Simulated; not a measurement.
# Ga, r2SCAN: a self-consistent calculation at fixed positions

Program: an electronic-structure code (development build), plane waves with its own PAW datasets. The cell is a known structure type with other elements put in, at an estimated volume. It was generated, and needn't be a real material.

## Input

Lengths are in Å, energies in eV and positions fractional. Keys for the starting density, mixing and convergence are left out.

```yaml
crystal:
  lattice:
    - [-1.790629, 1.790629, 1.474315]
    - [1.790629, -1.790629, 1.474315]
    - [1.790629, 1.790629, -1.474315]
  atoms:
    - { symbol: Ga, position: [0.0, 0.0, 0.0] }
kpoints:
  mp_grid: { grid: [8, 8, 7], shift: [0.0, 0.0, 0.0] }
magnetization:
  spin_polarized: false
scf:
  occupations: { method: fermi_dirac }
  lower_state_search: "off"
hamiltonian:
  pseudopotentials: { kind: paw }
  xc: r2scan
basis:
  ecutwfc: 500
```

## Result

- Free energy: -3790.0971 eV per cell, -3790.0971 eV per atom (its zero depends on the PAW datasets)
- Energy extrapolated to zero smearing: -3790.0895 eV per cell
- Valence electrons: 13
- k-points at the start of the run: 129
- Spin: not polarised

Electrons near each atom are the smooth valence density's integral over a sphere (radii in Å: Ga 1.40). The spheres may overlap, only waves up to 11 Å⁻¹ are summed, and the values aren't ionic charges.

| Atom | Electrons |
|---|---|
| Ga 1 | 11.80 |

Long-wave Fourier components of the smooth valence density, as its integral over the cell times exp(-iG·r), in electrons:

| h k l | d, Å | Re | Im |
|---|---|---|---|
| 0 0 1 | 2.532 | 8.18 | 0.00 |
| 1 -1 0 | 2.532 | 8.19 | 0.00 |
| 0 1 0 | 2.276 | 7.61 | 0.00 |
| 0 1 -1 | 2.276 | 7.61 | 0.00 |
| 1 0 0 | 2.276 | 7.61 | 0.00 |
| 1 0 -1 | 2.276 | 7.61 | 0.00 |
| 1 -1 1 | 1.791 | 6.34 | 0.00 |
| 1 -1 -1 | 1.791 | 6.34 | 0.00 |
| 1 1 -1 | 1.474 | 5.30 | 0.00 |
| 0 1 1 | 1.407 | 5.04 | 0.00 |
| 0 1 -2 | 1.407 | 5.04 | 0.00 |
| 1 0 1 | 1.407 | 5.04 | 0.00 |
| 1 0 -2 | 1.407 | 5.04 | 0.00 |
| 1 -2 0 | 1.407 | 5.04 | 0.00 |

This state isn't known to be the ground state.
